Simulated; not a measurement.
# Te4Th2I4, r2SCAN: a self-consistent calculation at fixed positions

Program: an electronic-structure code (development build), plane waves with its own PAW datasets. The cell is strained, with displaced atoms. It was generated, and needn't be a real material.

## Input

Lengths are in Å, energies in eV and positions fractional. Keys for the starting density, mixing and convergence are left out.

```yaml
crystal:
  lattice:
    - [7.598865, -0.027423, 0.147835]
    - [3.825154, -7.138662, 0.00649]
    - [2.647951, -0.077794, -7.194997]
  atoms:
    - { symbol: Te, position: [0.131154, 0.969916, 0.665422] }
    - { symbol: Te, position: [0.857626, 0.005994, 0.334465] }
    - { symbol: Th, position: [0.104316, 0.716082, 0.015134] }
    - { symbol: Th, position: [0.851653, 0.302539, 0.005621] }
    - { symbol: Te, position: [0.673984, 0.989818, 0.090988] }
    - { symbol: Te, position: [0.320792, 0.980818, 0.865721] }
    - { symbol: I, position: [0.379155, 0.605981, 0.230411] }
    - { symbol: I, position: [0.997893, 0.592773, 0.745637] }
    - { symbol: I, position: [0.589389, 0.402962, 0.753914] }
    - { symbol: I, position: [0.96675, 0.432168, 0.280164] }
kpoints:
  mp_grid: { grid: [3, 3, 3], shift: [0.0, 0.5, 0.0] }
magnetization:
  spin_polarized: false
scf:
  occupations: { method: fermi_dirac, width: 0.0736 }
  lower_state_search: "off"
hamiltonian:
  pseudopotentials: { kind: paw }
  xc: r2scan
basis:
  ecutwfc: 500
```

## Result

- Free energy: -84590.0191 eV per cell, -8459.0019 eV per atom (its zero depends on the PAW datasets)
- Energy extrapolated to zero smearing: -84590.0191 eV per cell
- Valence electrons: 156
- k-points at the start of the run: 14
- Spin: not polarised

Electrons near each atom are the smooth valence density's integral over a sphere (radii in Å: Te 1.40, Th 1.40, I 1.40). The spheres may overlap, only waves up to 11 Å⁻¹ are summed, and the values aren't ionic charges.

| Atom | Electrons |
|---|---|
| Te 1 | 14.29 |
| Te 2 | 14.16 |
| Th 3 | 8.68 |
| Th 4 | 8.49 |
| Te 5 | 14.22 |
| Te 6 | 14.30 |
| I 7 | 15.24 |
| I 8 | 15.21 |
| I 9 | 15.18 |
| I 10 | 15.18 |

Long-wave Fourier components of the smooth valence density, as its integral over the cell times exp(-iG·r), in electrons:

| h k l | d, Å | Re | Im |
|---|---|---|---|
| 0 0 1 | 7.244 | 25.0 | 2.13 |
| 0 1 0 | 7.124 | 0.68 | 7.90 |
| 1 1 0 | 6.415 | 22.9 | 3.06 |
| 1 0 0 | 6.412 | 24.2 | 3.07 |
| 1 1 1 | 5.734 | 10.8 | 3.67 |
| 1 0 1 | 5.664 | 7.10 | -0.81 |
| 0 1 1 | 5.128 | 3.98 | 5.70 |
| 0 1 -1 | 5.032 | 3.13 | -0.14 |
| 1 0 -1 | 4.242 | -26.8 | 3.34 |
| 1 1 -1 | 4.215 | -20.2 | 0.92 |
| 1 2 0 | 3.962 | -11.1 | 0.06 |
| 1 -1 0 | 3.961 | -23.5 | -5.27 |
| 1 2 1 | 3.805 | 30.3 | 1.77 |
| 1 -1 1 | 3.744 | 39.5 | 3.91 |

This state isn't known to be the ground state.
